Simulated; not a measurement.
# H4O4In4Br4, r2SCAN: a self-consistent calculation at fixed positions

Program: an electronic-structure code (development build), plane waves with its own PAW datasets. The cell is a known structure type with other elements put in, at an estimated volume. It was generated, and needn't be a real material.

## Input

Lengths are in Å, energies in eV and positions fractional. Keys for the starting density, mixing and convergence are left out.

```yaml
crystal:
  lattice:
    - [7.140583, 0.0, 0.0]
    - [0.0, 3.94976, 0.0]
    - [0.0, 0.0, 9.682033]
  atoms:
    - { symbol: H, position: [0.2985, 0.25, 0.3863] }
    - { symbol: H, position: [0.2015, 0.75, 0.8863] }
    - { symbol: H, position: [0.7985, 0.25, 0.1137] }
    - { symbol: H, position: [0.7015, 0.75, 0.6137] }
    - { symbol: O, position: [0.379, 0.25, 0.4617] }
    - { symbol: O, position: [0.121, 0.75, 0.9617] }
    - { symbol: O, position: [0.879, 0.25, 0.0383] }
    - { symbol: O, position: [0.621, 0.75, 0.5383] }
    - { symbol: In, position: [0.1941, 0.25, 0.0832] }
    - { symbol: In, position: [0.3059, 0.75, 0.5832] }
    - { symbol: In, position: [0.6941, 0.25, 0.4168] }
    - { symbol: In, position: [0.8059, 0.75, 0.9168] }
    - { symbol: Br, position: [0.0536, 0.75, 0.32] }
    - { symbol: Br, position: [0.4464, 0.25, 0.82] }
    - { symbol: Br, position: [0.5536, 0.75, 0.18] }
    - { symbol: Br, position: [0.9464, 0.25, 0.68] }
kpoints:
  mp_grid: { grid: [3, 5, 2], shift: [0.5, 0.0, 0.5] }
magnetization:
  spin_polarized: false
scf:
  occupations: { method: fermi_dirac }
  lower_state_search: "off"
hamiltonian:
  pseudopotentials: { kind: paw }
  xc: r2scan
basis:
  ecutwfc: 500
```

## Result

- Free energy: -35961.5306 eV per cell, -2247.5957 eV per atom (its zero depends on the PAW datasets)
- Energy extrapolated to zero smearing: -35961.4446 eV per cell
- Valence electrons: 108
- k-points at the start of the run: 6
- Spin: not polarised

Electrons near each atom are the smooth valence density's integral over a sphere (radii in Å: H 0.66, O 0.95, In 1.40, Br 1.40). The spheres may overlap, only waves up to 11 Å⁻¹ are summed, and the values aren't ionic charges.

| Atom | Electrons |
|---|---|
| H 1 | 1.16 |
| H 2 | 1.16 |
| H 3 | 1.16 |
| H 4 | 1.16 |
| O 5 | 5.88 |
| O 6 | 5.88 |
| O 7 | 5.88 |
| O 8 | 5.88 |
| In 9 | 11.21 |
| In 10 | 11.21 |
| In 11 | 11.21 |
| In 12 | 11.21 |
| Br 13 | 6.05 |
| Br 14 | 6.05 |
| Br 15 | 6.05 |
| Br 16 | 6.05 |

Long-wave Fourier components of the smooth valence density, as its integral over the cell times exp(-iG·r), in electrons:

| h k l | d, Å | Re | Im |
|---|---|---|---|
| 1 0 1 | 5.747 | 20.4 | 0.00 |
| 1 0 -1 | 5.747 | 20.4 | 0.00 |
| 0 0 2 | 4.841 | 27.0 | 0.00 |
| 1 0 2 | 4.007 | -16.6 | 0.00 |
| 1 0 -2 | 4.007 | 16.6 | 0.00 |
| 0 1 1 | 3.657 | -9.70 | 0.00 |
| 0 1 -1 | 3.657 | 9.70 | 0.00 |
| 2 0 0 | 3.570 | -15.4 | 0.00 |
| 2 0 1 | 3.350 | -12.9 | 0.00 |
| 2 0 -1 | 3.350 | 12.9 | 0.00 |
| 1 1 1 | 3.255 | -13.7 | 0.00 |
| 1 1 -1 | 3.255 | -13.7 | 0.00 |
| 1 -1 1 | 3.255 | 13.7 | 0.00 |
| 1 -1 -1 | 3.255 | 13.7 | 0.00 |

This state isn't known to be the ground state.
